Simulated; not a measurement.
# S6Tl6B2, PBE: a self-consistent calculation at fixed positions

Program: an electronic-structure code (development build), plane waves with its own PAW datasets. The cell is strained, with displaced atoms. It was generated, and needn't be a real material.

## Input

Lengths are in Å, energies in eV and positions fractional. Keys for the starting density, mixing and convergence are left out.

```yaml
crystal:
  lattice:
    - [5.266435, 0.126298, 0.115856]
    - [0.225012, 9.46487, -0.149647]
    - [-0.774299, -0.124132, 6.506053]
  atoms:
    - { symbol: S, position: [0.660028, 0.247658, 0.426865] }
    - { symbol: S, position: [0.338135, 0.752657, 0.562286] }
    - { symbol: Tl, position: [0.727364, 0.560116, 0.314381] }
    - { symbol: Tl, position: [0.279375, 0.046981, 0.695838] }
    - { symbol: Tl, position: [0.224467, 0.45231, 0.615828] }
    - { symbol: Tl, position: [0.762421, 0.948122, 0.321425] }
    - { symbol: B, position: [0.400664, 0.279992, 0.263858] }
    - { symbol: B, position: [0.583154, 0.721901, 0.745482] }
    - { symbol: S, position: [0.264851, 0.067856, 0.148265] }
    - { symbol: S, position: [0.797473, 0.597281, 0.815156] }
    - { symbol: S, position: [0.785935, 0.908669, 0.858745] }
    - { symbol: S, position: [0.269736, 0.414324, 0.180469] }
    - { symbol: Tl, position: [0.810815, 0.253447, 0.984807] }
    - { symbol: Tl, position: [0.187386, 0.756, 0.030711] }
kpoints:
  mp_grid: { grid: [4, 2, 3], shift: [0.5, 0.5, 0.0] }
magnetization:
  spin_polarized: false
scf:
  occupations: { method: fermi_dirac }
  lower_state_search: "off"
hamiltonian:
  pseudopotentials: { kind: paw }
  xc: pbe
basis:
  ecutwfc: 420
```

## Result

- Free energy: -74390.7736 eV per cell, -5313.6267 eV per atom (its zero depends on the PAW datasets)
- Energy extrapolated to zero smearing: -74390.7727 eV per cell
- Valence electrons: 120
- k-points at the start of the run: 12
- Spin: not polarised

Electrons near each atom are the smooth valence density's integral over a sphere (radii in Å: S 1.32, Tl 1.40, B 1.15). The spheres may overlap, only waves up to 11 Å⁻¹ are summed, and the values aren't ionic charges.

| Atom | Electrons |
|---|---|
| S 1 | 5.61 |
| S 2 | 5.57 |
| Tl 3 | 11.19 |
| Tl 4 | 11.19 |
| Tl 5 | 11.21 |
| Tl 6 | 11.19 |
| B 7 | 3.83 |
| B 8 | 3.51 |
| S 9 | 5.24 |
| S 10 | 5.68 |
| S 11 | 5.28 |
| S 12 | 5.86 |
| Tl 13 | 11.17 |
| Tl 14 | 11.25 |

Long-wave Fourier components of the smooth valence density, as the integral over the cell of the density times exp(-iG·r), in electrons:

| h k l | d, Å | Re | Im |
|---|---|---|---|
| 0 1 0 | 9.453 | 0.14 | 2.30 |
| 0 0 1 | 6.519 | 1.66 | -3.80 |
| 0 1 -1 | 5.451 | 7.77 | -1.67 |
| 0 1 1 | 5.285 | 3.32 | 3.09 |
| 1 0 0 | 5.239 | -0.49 | -0.22 |
| 0 2 0 | 4.726 | 7.16 | 0.97 |
| 1 1 0 | 4.670 | 1.42 | 1.19 |
| 1 -1 0 | 4.500 | -2.68 | -1.86 |
| 1 0 -1 | 4.288 | -4.67 | 0.29 |
| 1 1 -1 | 3.993 | 4.84 | 0.99 |
| 1 0 1 | 3.906 | 25.7 | 4.40 |
| 0 2 -1 | 3.888 | -22.8 | -0.03 |
| 1 -1 -1 | 3.823 | -9.26 | -0.60 |
| 0 2 1 | 3.768 | -16.2 | -1.15 |

This state isn't known to be the ground state.
